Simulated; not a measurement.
# Mn2Co, PBE with spin-orbit coupling: a self-consistent calculation at fixed positions

Program: an electronic-structure code (development build), plane waves with its own PAW datasets. The cell is a known structure type with other elements put in, at an estimated volume. It was generated, and needn't be a real material.

## Input

Lengths are in Å, energies in eV and positions fractional. Keys for the starting density, mixing and convergence are left out.

```yaml
crystal:
  lattice:
    - [2.53752745, 0.0, 0.0]
    - [-1.26876373, 2.19756324, 0.0]
    - [0.0, 0.0, 6.21552125]
  atoms:
    - { symbol: Mn, position: [0.0, 0.0, 0.0], spin: 2.82, spin_axis: [-0.99973, -0.01824, 0.01465] }
    - { symbol: Mn, position: [0.333333333, 0.666666667, 0.333333333], spin: 2.82, spin_axis: [0.40401, -0.5621, -0.72168] }
    - { symbol: Co, position: [0.666666667, 0.333333333, 0.666666667], spin: 1.88, spin_axis: [0.65726, 0.1166, 0.74459] }
kpoints:
  mp_grid: { grid: [8, 8, 3], shift: [0.0, 0.0, 0.0] }
magnetization:
  noncollinear: true
  spin_orbit: true
scf:
  occupations: { method: cold, width: 0.0316 }
hamiltonian:
  pseudopotentials: { kind: paw_fr }
  xc: pbe
basis:
  ecutwfc: 420
```

## Result

The moments were held by a constraint that the input above leaves out: spin_locking {"lock_directions": true}.

- Free energy: -12923.9483 eV per cell, -4307.9828 eV per atom (its zero depends on the PAW datasets)
- Energy extrapolated to zero smearing: -12923.9483 eV per cell
- Valence electrons: 47
- k-points at the start of the run: 192
- Spin: spinor wavefunctions
- Total spin moment of the cell: about (-0.1, -0.7, -0.3) μB

Electrons near each atom are the smooth valence density's integral over a sphere (radii in Å: Mn 1.40, Co 1.39). The spheres may overlap, only waves up to 11 Å⁻¹ are summed, and the values aren't ionic charges. The spin moments are the program's own, under a smooth weight round each atom that overlaps its neighbours', so an atom can show some of a neighbour's spin and they needn't add up to the total.

| Atom | Electrons | Spin moment (x, y, z), μB |
|---|---|---|
| Mn 1 | 14.95 | -1.21, -0.03, 0.01 |
| Mn 2 | 14.95 | 0.53, -0.75, -0.96 |
| Co 3 | 16.92 | 0.62, 0.10, 0.70 |

Long-wave Fourier components of the smooth valence density, as its integral over the cell times exp(-iG·r), in electrons:

| h k l | d, Å | Re | Im |
|---|---|---|---|
| 0 0 1 | 6.215 | -1.04 | 1.80 |
| 0 0 2 | 3.108 | -1.10 | -1.90 |
| 0 1 0 | 2.198 | -1.07 | -1.85 |
| 1 -1 0 | 2.198 | -1.07 | -1.85 |
| 1 0 0 | 2.198 | -1.07 | 1.85 |
| 0 1 1 | 2.072 | 25.2 | 0.00 |
| 0 1 -1 | 2.072 | -1.06 | 1.84 |
| 1 -1 1 | 2.072 | 25.2 | 0.00 |
| 1 -1 -1 | 2.072 | -1.06 | 1.84 |
| 1 0 1 | 2.072 | -1.06 | -1.84 |
| 1 0 -1 | 2.072 | 25.2 | 0.00 |
| 0 0 3 | 2.072 | 25.2 | 0.00 |
| 0 1 2 | 1.794 | -1.01 | 1.74 |
| 0 1 -2 | 1.794 | 21.8 | 0.00 |
